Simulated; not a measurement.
# K4P4Na2In2, r2SCAN: a self-consistent calculation at fixed positions

Program: an electronic-structure code (development build), plane waves with its own PAW datasets. The cell is a known structure type with other elements put in, at an estimated volume, with no exact symmetry. It was generated, and needn't be a real material.

## Input

Lengths are in Å, energies in eV and positions fractional. Keys for the starting density, mixing and convergence are left out.

```yaml
crystal:
  lattice:
    - [0.00147384, 0.00269132, 6.73491899]
    - [6.6689208, 0.01213256, 0.00147887]
    - [3.34731379, 7.59742356, -3.36369597]
  atoms:
    - { symbol: K, position: [0.8238, 0.42881, 0.641366] }
    - { symbol: K, position: [0.209225, 0.582444, 0.353421] }
    - { symbol: K, position: [0.671218, 0.048956, 0.356922] }
    - { symbol: K, position: [0.323207, 0.934938, 0.640423] }
    - { symbol: P, position: [0.589163, 0.652188, 0.182025] }
    - { symbol: P, position: [0.339504, 0.393784, 0.775057] }
    - { symbol: P, position: [0.899359, 0.815711, 0.816693] }
    - { symbol: P, position: [0.084036, 0.170227, 0.204569] }
    - { symbol: Na, position: [0.264904, 0.012084, 0.007521] }
    - { symbol: Na, position: [0.717803, 0.984723, 0.991254] }
    - { symbol: In, position: [0.748304, 0.50974, 0.011268] }
    - { symbol: In, position: [0.252203, 0.487191, 0.011711] }
kpoints:
  mp_grid: { grid: [3, 3, 3], shift: [0.5, 0.5, 0.0] }
magnetization:
  spin_polarized: false
scf:
  occupations: { method: fermi_dirac }
  lower_state_search: "off"
hamiltonian:
  pseudopotentials: { kind: paw }
  xc: r2scan
basis:
  ecutwfc: 500
```

## Result

- Free energy: -23413.7087 eV per cell, -1951.1424 eV per atom (its zero depends on the PAW datasets)
- Energy extrapolated to zero smearing: -23413.7085 eV per cell
- Valence electrons: 100
- k-points at the start of the run: 14
- Spin: not polarised

Electrons near each atom are the smooth valence density's integral over a sphere (radii in Å: K 1.40, P 1.39, Na 1.40, In 1.40). The spheres may overlap, only waves up to 11 Å⁻¹ are summed, and the values aren't ionic charges.

| Atom | Electrons |
|---|---|
| K 1 | 7.83 |
| K 2 | 7.84 |
| K 3 | 7.82 |
| K 4 | 7.84 |
| P 5 | 4.44 |
| P 6 | 4.32 |
| P 7 | 4.37 |
| P 8 | 4.34 |
| Na 9 | 8.37 |
| Na 10 | 8.38 |
| In 11 | 11.42 |
| In 12 | 11.42 |

Long-wave Fourier components of the smooth valence density, as its integral over the cell times exp(-iG·r), in electrons:

| h k l | d, Å | Re | Im |
|---|---|---|---|
| 0 0 1 | 7.593 | 26.0 | -1.64 |
| 1 0 0 | 6.158 | -3.03 | -1.80 |
| 1 0 -1 | 6.155 | -0.80 | -0.90 |
| 0 1 1 | 6.114 | -6.79 | 0.67 |
| 0 1 0 | 6.098 | -7.21 | 2.11 |
| 1 1 0 | 4.740 | -5.76 | -0.70 |
| 1 -1 -1 | 4.738 | 0.45 | 0.55 |
| 1 0 1 | 4.048 | -1.58 | 2.23 |
| 1 0 -2 | 4.045 | -1.50 | 1.26 |
| 0 1 2 | 4.039 | -4.41 | 4.11 |
| 1 1 1 | 4.026 | 2.43 | -1.91 |
| 0 1 -1 | 4.025 | -4.34 | 0.40 |
| 1 -1 -2 | 4.023 | 11.3 | -2.71 |
| 1 -1 0 | 4.016 | -6.96 | 3.07 |

This state isn't known to be the ground state.
